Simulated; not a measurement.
# Be2C, LDA: a self-consistent calculation at fixed positions

Program: an electronic-structure code (development build), plane waves with its own PAW datasets. The cell is strained, with displaced atoms. It was generated, and needn't be a real material.

## Input

Lengths are in Å, energies in eV and positions fractional. Keys for the starting density, mixing and convergence are left out.

```yaml
crystal:
  lattice:
    - [0.019155, 2.215986, 2.171029]
    - [2.252671, -0.015837, 2.206022]
    - [2.212575, 2.210883, 0.024258]
  atoms:
    - { symbol: Be, position: [0.286658, 0.25286, 0.223524] }
    - { symbol: Be, position: [0.773019, 0.805599, 0.712573] }
    - { symbol: C, position: [0.976599, 0.948985, 0.03609] }
kpoints:
  mp_grid: { grid: [7, 7, 7], shift: [0.0, 0.0, 0.5] }
magnetization:
  spin_polarized: false
scf:
  occupations: { method: fermi_dirac, width: 0.0416 }
  lower_state_search: "off"
hamiltonian:
  pseudopotentials: { kind: paw }
  xc: lda
basis:
  ecutwfc: 420
```

## Result

- Free energy: -419.8109 eV per cell, -139.9370 eV per atom (its zero depends on the PAW datasets)
- Energy extrapolated to zero smearing: -419.8109 eV per cell
- Valence electrons: 8
- k-points at the start of the run: 172
- Spin: not polarised

Electrons near each atom are the smooth valence density's integral over a sphere (radii in Å: Be 1.31, C 1.06). The spheres may overlap, only waves up to 11 Å⁻¹ are summed, and the values aren't ionic charges.

| Atom | Electrons |
|---|---|
| Be 1 | 2.99 |
| Be 2 | 3.07 |
| C 3 | 4.12 |

Long-wave Fourier components of the smooth valence density, as its integral over the cell times exp(-iG·r), in electrons:

| h k l | d, Å | Re | Im |
|---|---|---|---|
| 0 1 0 | 2.583 | 2.13 | 0.66 |
| 1 1 1 | 2.559 | 1.93 | 0.54 |
| 1 0 0 | 2.529 | 1.96 | 0.33 |
| 0 0 1 | 2.521 | 1.92 | -0.50 |
| 0 1 1 | 2.222 | 1.19 | 0.15 |
| 1 0 1 | 2.221 | 1.19 | -0.14 |
| 1 1 0 | 2.176 | 1.01 | 0.92 |
| 1 -1 0 | 1.578 | 0.44 | -0.07 |
| 1 2 1 | 1.576 | 0.37 | 0.31 |
| 1 1 2 | 1.564 | 0.38 | 0.01 |
| 0 1 -1 | 1.558 | 0.35 | 0.29 |
| 2 1 1 | 1.551 | 0.34 | 0.23 |
| 1 0 -1 | 1.534 | 0.32 | 0.22 |
| 0 2 1 | 1.352 | 0.21 | 0.06 |

This state isn't known to be the ground state.
